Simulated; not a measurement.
# Au8C2Te2Na2, r2SCAN: a self-consistent calculation at fixed positions

Program: an electronic-structure code (development build), plane waves with its own PAW datasets. The cell is a stack of two films. It was generated, and needn't be a real material.

## Input

Lengths are in Å, energies in eV and positions fractional. Keys for the starting density, mixing and convergence are left out.

```yaml
crystal:
  lattice:
    - [4.956536, -0.082671, -0.02459]
    - [-0.137312, 8.190374, 0.156951]
    - [-0.038861, 0.149337, 7.861205]
  atoms:
    - { symbol: Au, position: [0.835383, 0.278003, 0.05767] }
    - { symbol: Au, position: [0.838323, 0.980971, 0.30894] }
    - { symbol: Au, position: [0.340064, 0.13743, 0.208676] }
    - { symbol: Au, position: [0.181561, 0.774461, 0.059711] }
    - { symbol: Au, position: [0.674598, 0.625214, 0.201435] }
    - { symbol: Au, position: [0.185763, 0.464039, 0.337018] }
    - { symbol: C, position: [0.990734, 0.525291, 0.084984] }
    - { symbol: C, position: [0.989903, 0.014563, 0.067566] }
    - { symbol: Te, position: [0.911624, 0.451464, 0.704737] }
    - { symbol: Te, position: [0.409338, 0.946274, 0.857571] }
    - { symbol: Au, position: [0.894136, 0.959328, 0.706702] }
    - { symbol: Au, position: [0.427615, 0.445494, 0.870369] }
    - { symbol: Na, position: [0.410426, 0.696405, 0.548749] }
    - { symbol: Na, position: [0.419113, 0.208817, 0.548719] }
kpoints:
  mp_grid: { grid: [4, 3, 3], shift: [0.0, 0.0, 0.5] }
magnetization:
  spin_polarized: false
scf:
  occupations: { method: fermi_dirac }
  lower_state_search: "off"
hamiltonian:
  pseudopotentials: { kind: paw }
  xc: r2scan
basis:
  ecutwfc: 500
```

## Result

- Free energy: -122769.0332 eV per cell, -8769.2167 eV per atom (its zero depends on the PAW datasets)
- Energy extrapolated to zero smearing: -122768.9384 eV per cell
- Valence electrons: 210
- k-points at the start of the run: 19
- Spin: not polarised

Electrons near each atom are the smooth valence density's integral over a sphere (radii in Å: Au 1.40, C 1.06, Te 1.40, Na 1.40). The spheres may overlap, only waves up to 11 Å⁻¹ are summed, and the values aren't ionic charges.

| Atom | Electrons |
|---|---|
| Au 1 | 17.83 |
| Au 2 | 17.84 |
| Au 3 | 17.80 |
| Au 4 | 18.06 |
| Au 5 | 17.86 |
| Au 6 | 17.80 |
| C 7 | 3.57 |
| C 8 | 3.51 |
| Te 9 | 14.03 |
| Te 10 | 14.28 |
| Au 11 | 17.76 |
| Au 12 | 17.74 |
| Na 13 | 8.25 |
| Na 14 | 8.27 |

Long-wave Fourier components of the smooth valence density, as its integral over the cell times exp(-iG·r), in electrons:

| h k l | d, Å | Re | Im |
|---|---|---|---|
| 0 1 0 | 8.182 | -1.35 | -3.72 |
| 0 0 1 | 7.857 | 29.8 | -21.0 |
| 0 1 1 | 5.778 | -2.77 | 1.92 |
| 0 1 -1 | 5.563 | 0.25 | -0.27 |
| 1 0 0 | 4.954 | 4.91 | -5.96 |
| 1 -1 0 | 4.302 | 4.28 | 6.28 |
| 1 0 -1 | 4.208 | 1.42 | 3.64 |
| 1 1 0 | 4.177 | 8.41 | 8.42 |
| 1 0 1 | 4.174 | -3.52 | -8.44 |
| 0 2 0 | 4.091 | 33.4 | 10.8 |
| 0 0 2 | 3.928 | -29.9 | -13.1 |
| 1 -1 -1 | 3.818 | -19.4 | -9.74 |
| 1 -1 1 | 3.730 | -15.4 | -29.2 |
| 1 1 1 | 3.706 | 22.8 | -5.90 |

This state isn't known to be the ground state.
